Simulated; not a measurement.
# SmFe5, PBE: a self-consistent calculation at fixed positions

Program: an electronic-structure code (development build), plane waves with its own PAW datasets. The cell is disordered. It was generated, and needn't be a real material.

## Input

Lengths are in Å, energies in eV and positions fractional. Keys for the starting density, mixing and convergence are left out.

```yaml
crystal:
  lattice:
    - [4.421144, -0.152992, 0.19589]
    - [1.541432, 4.202947, -0.509924]
    - [0.01761, -0.875391, 5.265764]
  atoms:
    - { symbol: Sm, position: [0.19841, 0.339272, 0.316965] }
    - { symbol: Fe, position: [0.280374, 0.71549, 0.996858] }
    - { symbol: Fe, position: [0.790511, 0.149117, 0.97676] }
    - { symbol: Fe, position: [0.827301, 0.582907, 0.809313] }
    - { symbol: Fe, position: [0.239623, 0.928782, 0.629328] }
    - { symbol: Fe, position: [0.75441, 0.884609, 0.305077] }
kpoints:
  mp_grid: { grid: [4, 5, 4], shift: [0.5, 0.0, 0.5] }
magnetization:
  spin_polarized: false
scf:
  occupations: { method: fermi_dirac }
  lower_state_search: "off"
hamiltonian:
  pseudopotentials: { kind: paw }
  xc: pbe
basis:
  ecutwfc: 420
```

## Result

- Free energy: -30637.9026 eV per cell, -5106.3171 eV per atom (its zero depends on the PAW datasets)
- Energy extrapolated to zero smearing: -30637.4429 eV per cell
- Valence electrons: 96
- k-points at the start of the run: 40
- Spin: not polarised

Electrons near each atom are the smooth valence density's integral over a sphere (radii in Å: Sm 1.40, Fe 1.40). The spheres may overlap, only waves up to 11 Å⁻¹ are summed, and the values aren't ionic charges.

| Atom | Electrons |
|---|---|
| Sm 1 | 13.99 |
| Fe 2 | 15.78 |
| Fe 3 | 15.78 |
| Fe 4 | 15.68 |
| Fe 5 | 15.52 |
| Fe 6 | 15.62 |

Long-wave Fourier components of the smooth valence density, as its integral over the cell times exp(-iG·r), in electrons:

| h k l | d, Å | Re | Im |
|---|---|---|---|
| 0 0 1 | 5.095 | 13.6 | 0.95 |
| 1 0 0 | 4.174 | 11.9 | 0.89 |
| 0 1 0 | 4.103 | 9.42 | 13.9 |
| 0 1 -1 | 3.784 | 0.68 | 6.41 |
| 1 1 0 | 3.575 | 1.85 | -0.66 |
| 1 0 1 | 3.485 | 1.26 | 14.9 |
| 1 1 -1 | 3.127 | -1.95 | -6.45 |
| 1 0 -1 | 3.022 | 0.17 | 7.72 |
| 0 1 1 | 2.817 | -14.1 | -3.58 |
| 1 1 1 | 2.760 | 40.4 | 15.6 |
| 1 -1 1 | 2.563 | 10.1 | -4.35 |
| 0 0 2 | 2.548 | -0.77 | 12.0 |
| 1 -1 0 | 2.537 | -7.73 | 5.26 |
| 0 1 -2 | 2.522 | 3.11 | 8.45 |

This state isn't known to be the ground state.
